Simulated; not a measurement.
# S3Br3, r2SCAN with spin-orbit coupling: a self-consistent calculation at fixed positions

Program: an electronic-structure code (development build), plane waves with its own PAW datasets. The cell is a known structure type with other elements put in, then strained and with its atoms displaced. It was generated, and needn't be a real material.

## Input

Lengths are in Å, energies in eV and positions fractional. Keys for the starting density, mixing and convergence are left out.

```yaml
crystal:
  lattice:
    - [2.078558, 3.65964, -0.12694]
    - [-4.139164, -0.010376, 0.229619]
    - [-0.630979, -0.038492, 11.279004]
  atoms:
    - { symbol: S, position: [0.047891, 0.00189, 0.431195] }
    - { symbol: S, position: [0.955044, 0.981672, 0.774154] }
    - { symbol: S, position: [0.070894, 0.068892, 0.096928] }
    - { symbol: Br, position: [0.696685, 0.370188, 0.593603] }
    - { symbol: Br, position: [0.68067, 0.333585, 0.93672] }
    - { symbol: Br, position: [0.723949, 0.381759, 0.27725] }
kpoints:
  mp_grid: { grid: [5, 5, 2], shift: [0.0, 0.0, 0.5] }
magnetization:
  noncollinear: true
  spin_orbit: true
scf:
  occupations: { method: methfessel_paxton, width: 0.0259 }
hamiltonian:
  pseudopotentials: { kind: paw_fr }
  xc: r2scan
basis:
  ecutwfc: 500
```

## Result

- Free energy: -11078.0769 eV per cell, -1846.3462 eV per atom (its zero depends on the PAW datasets)
- Energy extrapolated to zero smearing: -11078.0769 eV per cell
- Valence electrons: 39
- k-points at the start of the run: 25
- Spin: spinor wavefunctions, with every site's spin moment under 0.01 μB

Electrons near each atom are the smooth valence density's integral over a sphere (radii in Å: S 1.32, Br 1.40). The spheres may overlap, only waves up to 11 Å⁻¹ are summed, and the values aren't ionic charges.

| Atom | Electrons |
|---|---|
| S 1 | 4.78 |
| S 2 | 4.79 |
| S 3 | 4.79 |
| Br 4 | 5.78 |
| Br 5 | 5.76 |
| Br 6 | 5.78 |

Long-wave Fourier components of the smooth valence density, as its integral over the cell times exp(-iG·r), in electrons:

| h k l | d, Å | Re | Im |
|---|---|---|---|
| 0 0 1 | 11.227 | -0.17 | -0.29 |
| 0 0 2 | 5.613 | 0.90 | 1.19 |
| 0 0 3 | 3.742 | 0.73 | 1.01 |
| 1 0 0 | 3.654 | 5.86 | 9.07 |
| 1 -1 0 | 3.596 | 3.72 | -9.68 |
| 0 1 0 | 3.582 | 2.33 | -9.22 |
| 1 -1 -1 | 3.528 | 1.18 | 1.02 |
| 0 1 1 | 3.509 | -0.10 | -0.47 |
| 1 0 -1 | 3.481 | 1.45 | 0.03 |
| 1 0 1 | 3.468 | -1.87 | -1.18 |
| 1 -1 1 | 3.329 | -0.74 | 1.44 |
| 0 1 -1 | 3.324 | 1.55 | -1.81 |
| 1 -1 -2 | 3.175 | -0.74 | -0.98 |
| 0 1 2 | 3.156 | -0.35 | -0.69 |

This state isn't known to be the ground state.
